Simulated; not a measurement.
# Te6Rb2Hf2Zn2, r2SCAN: a self-consistent calculation at fixed positions

Program: an electronic-structure code (development build), plane waves with its own PAW datasets. The cell is a known structure type with other elements put in, then strained and with its atoms displaced. It was generated, and needn't be a real material.

## Input

Lengths are in Å, energies in eV and positions fractional. Keys for the starting density, mixing and convergence are left out.

```yaml
crystal:
  lattice:
    - [8.99802, -0.013911, -0.014735]
    - [-0.00652, 4.204741, -3.0e-06]
    - [-3.997414, 0.006148, 10.133384]
  atoms:
    - { symbol: Te, position: [0.092025, 0.750045, 0.858115] }
    - { symbol: Te, position: [0.920906, 0.223561, 0.163198] }
    - { symbol: Rb, position: [0.745729, 0.221301, 0.706584] }
    - { symbol: Rb, position: [0.265377, 0.755337, 0.292027] }
    - { symbol: Te, position: [0.425273, 0.262509, 0.104802] }
    - { symbol: Te, position: [0.545341, 0.709935, 0.87908] }
    - { symbol: Hf, position: [0.715783, 0.750686, 0.167163] }
    - { symbol: Hf, position: [0.308244, 0.23458, 0.832134] }
    - { symbol: Te, position: [0.751626, 0.742308, 0.450889] }
    - { symbol: Te, position: [0.261818, 0.296415, 0.580217] }
    - { symbol: Zn, position: [0.07604, 0.774751, 0.599313] }
    - { symbol: Zn, position: [0.910323, 0.231054, 0.403168] }
kpoints:
  mp_grid: { grid: [2, 4, 2], shift: [0.5, 0.5, 0.5] }
magnetization:
  spin_polarized: false
scf:
  occupations: { method: fermi_dirac }
  lower_state_search: "off"
hamiltonian:
  pseudopotentials: { kind: paw }
  xc: r2scan
basis:
  ecutwfc: 500
```

## Result

- Free energy: -86650.9129 eV per cell, -7220.9094 eV per atom (its zero depends on the PAW datasets)
- Energy extrapolated to zero smearing: -86650.7761 eV per cell
- Valence electrons: 190
- k-points at the start of the run: 8
- Spin: not polarised

Electrons near each atom are the smooth valence density's integral over a sphere (radii in Å: Te 1.40, Rb 1.40, Hf 1.40, Zn 1.40). The spheres may overlap, only waves up to 11 Å⁻¹ are summed, and the values aren't ionic charges.

| Atom | Electrons |
|---|---|
| Te 1 | 14.18 |
| Te 2 | 14.28 |
| Rb 3 | 7.48 |
| Rb 4 | 7.48 |
| Te 5 | 14.22 |
| Te 6 | 14.26 |
| Hf 7 | 23.80 |
| Hf 8 | 23.97 |
| Te 9 | 14.20 |
| Te 10 | 14.26 |
| Zn 11 | 11.17 |
| Zn 12 | 11.22 |

Long-wave Fourier components of the smooth valence density, as its integral over the cell times exp(-iG·r), in electrons:

| h k l | d, Å | Re | Im |
|---|---|---|---|
| 0 0 1 | 10.127 | 14.3 | 2.90 |
| 1 0 0 | 8.365 | 1.72 | -1.63 |
| 1 0 -1 | 8.073 | -76.4 | 0.77 |
| 1 0 1 | 5.526 | 19.6 | -10.0 |
| 1 0 -2 | 5.278 | -16.4 | 4.42 |
| 0 0 2 | 5.063 | -14.2 | -2.17 |
| 2 0 -1 | 4.494 | 1.07 | -1.37 |
| 0 1 0 | 4.205 | 0.06 | 0.42 |
| 2 0 0 | 4.182 | -30.8 | 11.1 |
| 2 0 -2 | 4.037 | 11.6 | -8.77 |
| 0 1 -1 | 3.883 | -9.55 | 1.21 |
| 0 1 1 | 3.883 | 9.85 | -2.52 |
| 1 -1 0 | 3.761 | 43.3 | -0.81 |
| 1 0 2 | 3.761 | 17.5 | -1.90 |

This state isn't known to be the ground state.
